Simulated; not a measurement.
# Si2As2O8, a composed functional: a self-consistent calculation at fixed positions

Program: an electronic-structure code (development build), plane waves with its own PAW datasets. The cell is a known structure type with other elements put in, at an estimated volume. It was generated, and needn't be a real material.

## Input

Lengths are in Å, energies in eV and positions fractional. Keys for the starting density, mixing and convergence are left out.

```yaml
crystal:
  lattice:
    - [-3.325709, 3.325709, 2.980168]
    - [3.325709, -3.325709, 2.980168]
    - [3.325709, 3.325709, -2.980168]
  atoms:
    - { symbol: Si, position: [0.875, 0.125, 0.75] }
    - { symbol: Si, position: [0.125, 0.875, 0.25] }
    - { symbol: As, position: [0.625, 0.375, 0.25] }
    - { symbol: As, position: [0.375, 0.625, 0.75] }
    - { symbol: O, position: [0.6322, 0.1989, 0.4333] }
    - { symbol: O, position: [0.1989, 0.2656, 0.5667] }
    - { symbol: O, position: [0.2656, 0.1989, 0.0667] }
    - { symbol: O, position: [0.1989, 0.6322, 0.9333] }
    - { symbol: O, position: [0.3678, 0.8011, 0.5667] }
    - { symbol: O, position: [0.8011, 0.3678, 0.0667] }
    - { symbol: O, position: [0.7344, 0.8011, 0.9333] }
    - { symbol: O, position: [0.8011, 0.7344, 0.4333] }
kpoints:
  mp_grid: { grid: [4, 4, 4], shift: [0.0, 0.0, 0.0] }
magnetization:
  spin_polarized: false
scf:
  occupations: { method: gaussian, width: 0.2401 }
  lower_state_search: "off"
hamiltonian:
  pseudopotentials: { kind: paw }
  xc: { exchange: slater, correlation: lyp }
basis:
  ecutwfc: 420
```

## Result

- Free energy: -15041.0405 eV per cell, -1253.4200 eV per atom (its zero depends on the PAW datasets)
- Energy extrapolated to zero smearing: -15040.9885 eV per cell
- Valence electrons: 86
- k-points at the start of the run: 13
- Spin: not polarised

Electrons near each atom are the smooth valence density's integral over a sphere (radii in Å: Si 1.40, As 1.40, O 0.95). The spheres may overlap, only waves up to 11 Å⁻¹ are summed, and the values aren't ionic charges.

| Atom | Electrons |
|---|---|
| Si 1 | 3.04 |
| Si 2 | 3.04 |
| As 3 | 18.17 |
| As 4 | 18.17 |
| O 5 | 5.82 |
| O 6 | 5.82 |
| O 7 | 5.82 |
| O 8 | 5.82 |
| O 9 | 5.82 |
| O 10 | 5.82 |
| O 11 | 5.82 |
| O 12 | 5.82 |

Long-wave Fourier components of the smooth valence density, as its integral over the cell times exp(-iG·r), in electrons:

| h k l | d, Å | Re | Im |
|---|---|---|---|
| 0 1 0 | 4.439 | -15.5 | 0.00 |
| 0 1 -1 | 4.439 | 15.5 | 0.00 |
| 1 0 0 | 4.439 | -15.5 | 0.00 |
| 1 0 -1 | 4.439 | -15.5 | 0.00 |
| 1 -1 -1 | 3.326 | 29.2 | 0.00 |
| 1 -1 1 | 3.326 | -29.2 | 0.00 |
| 0 1 1 | 2.662 | -21.8 | 0.00 |
| 0 1 -2 | 2.662 | 21.8 | 0.00 |
| 1 0 -2 | 2.662 | 21.8 | 0.00 |
| 1 -2 0 | 2.662 | 21.8 | 0.00 |
| 1 -2 1 | 2.662 | 21.8 | 0.00 |
| 2 -1 0 | 2.662 | 21.8 | 0.00 |
| 2 -1 -1 | 2.662 | -21.8 | 0.00 |
| 1 0 1 | 2.662 | 21.8 | 0.00 |

This state isn't known to be the ground state.
